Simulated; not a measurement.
# BAu, RPBE with spin-orbit coupling: a self-consistent calculation at fixed positions

Program: an electronic-structure code (development build), plane waves with its own PAW datasets. The cell is a known structure type with other elements put in, at an estimated volume. It was generated, and needn't be a real material.

## Input

Lengths are in Å, energies in eV and positions fractional. Keys for the starting density, mixing and convergence are left out.

```yaml
crystal:
  lattice:
    - [2.787521, 0.0, 0.0]
    - [0.0, 2.787521, 0.0]
    - [0.0, 0.0, 2.787521]
  atoms:
    - { symbol: B, position: [0.5, 0.5, 0.5] }
    - { symbol: Au, position: [0.0, 0.0, 0.0] }
kpoints:
  mp_grid: { grid: [6, 6, 6], shift: [0.0, 0.0, 0.0] }
magnetization:
  noncollinear: true
  spin_orbit: true
scf:
  occupations: { method: fermi_dirac, width: 0.072 }
hamiltonian:
  pseudopotentials: { kind: paw_fr }
  xc: rpbe
basis:
  ecutwfc: 420
```

## Result

- Free energy: -13354.9841 eV per cell, -6677.4921 eV per atom (its zero depends on the PAW datasets)
- Energy extrapolated to zero smearing: -13354.9810 eV per cell
- Valence electrons: 22
- k-points at the start of the run: 20
- Spin: spinor wavefunctions, with every site's spin moment under 0.01 μB

Electrons near each atom are the smooth valence density's integral over a sphere (radii in Å: B 1.15, Au 1.40). The spheres may overlap, only waves up to 11 Å⁻¹ are summed, and the values aren't ionic charges.

| Atom | Electrons |
|---|---|
| B 1 | 2.70 |
| Au 2 | 18.28 |

Long-wave Fourier components of the smooth valence density, as its integral over the cell times exp(-iG·r), in electrons:

| h k l | d, Å | Re | Im |
|---|---|---|---|
| 0 0 1 | 2.788 | 9.73 | 0.00 |
| 0 1 0 | 2.788 | 9.73 | 0.00 |
| 1 0 0 | 2.788 | 9.73 | 0.00 |
| 0 1 1 | 1.971 | 7.22 | 0.00 |
| 0 1 -1 | 1.971 | 7.22 | 0.00 |
| 1 0 1 | 1.971 | 7.22 | 0.00 |
| 1 0 -1 | 1.971 | 7.22 | 0.00 |
| 1 1 0 | 1.971 | 7.22 | 0.00 |
| 1 -1 0 | 1.971 | 7.22 | 0.00 |
| 1 1 1 | 1.609 | 4.42 | 0.00 |
| 1 1 -1 | 1.609 | 4.42 | 0.00 |
| 1 -1 1 | 1.609 | 4.42 | 0.00 |
| 1 -1 -1 | 1.609 | 4.42 | 0.00 |
| 0 0 2 | 1.394 | 3.01 | 0.00 |

This state isn't known to be the ground state.
